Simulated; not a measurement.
# Pt3Ge, revPBE: a self-consistent calculation at fixed positions

Program: an electronic-structure code (development build), plane waves with its own PAW datasets. The cell is a known structure type with other elements put in, then strained and with its atoms displaced. It was generated, and needn't be a real material.

## Input

Lengths are in Å, energies in eV and positions fractional. Keys for the starting density, mixing and convergence are left out.

```yaml
crystal:
  lattice:
    - [4.073938, -0.000349, 0.008358]
    - [-0.000349, 4.073026, 0.002835]
    - [0.008358, 0.002835, 4.079876]
  atoms:
    - { symbol: Pt, position: [0.00709, 0.522139, 0.478085] }
    - { symbol: Pt, position: [0.479749, 0.038615, 0.483895] }
    - { symbol: Pt, position: [0.471006, 0.547389, 0.00015] }
    - { symbol: Ge, position: [0.059187, 0.964308, 0.039664] }
kpoints:
  mp_grid: { grid: [5, 5, 5], shift: [0.5, 0.0, 0.0] }
magnetization:
  spin_polarized: false
scf:
  occupations: { method: fermi_dirac }
  lower_state_search: "off"
hamiltonian:
  pseudopotentials: { kind: paw }
  xc: revpbe
basis:
  ecutwfc: 420
```

## Result

- Free energy: -41897.9983 eV per cell, -10474.4996 eV per atom (its zero depends on the PAW datasets)
- Energy extrapolated to zero smearing: -41897.9736 eV per cell
- Valence electrons: 68
- k-points at the start of the run: 63
- Spin: not polarised

Electrons near each atom are the smooth valence density's integral over a sphere (radii in Å: Pt 1.40, Ge 1.40). The spheres may overlap, only waves up to 11 Å⁻¹ are summed, and the values aren't ionic charges.

| Atom | Electrons |
|---|---|
| Pt 1 | 16.95 |
| Pt 2 | 16.95 |
| Pt 3 | 16.97 |
| Ge 4 | 13.00 |

Long-wave Fourier components of the smooth valence density, as its integral over the cell times exp(-iG·r), in electrons:

| h k l | d, Å | Re | Im |
|---|---|---|---|
| 0 0 1 | 4.080 | -2.60 | -6.00 |
| 1 0 0 | 4.074 | -2.87 | -8.84 |
| 0 1 0 | 4.073 | -2.39 | 5.09 |
| 1 0 1 | 2.889 | -2.91 | -5.97 |
| 0 1 1 | 2.885 | -0.52 | 4.32 |
| 1 -1 0 | 2.881 | -3.15 | -5.20 |
| 0 1 -1 | 2.881 | -1.44 | 8.02 |
| 1 1 0 | 2.880 | -1.00 | 0.53 |
| 1 0 -1 | 2.877 | -0.80 | -0.89 |
| 1 1 1 | 2.357 | 32.2 | -4.61 |
| 1 -1 1 | 2.355 | 28.0 | 3.35 |
| 1 -1 -1 | 2.351 | 31.0 | 2.86 |
| 1 1 -1 | 2.349 | 32.0 | -4.46 |
| 0 0 2 | 2.040 | 25.9 | -0.41 |

This state isn't known to be the ground state.
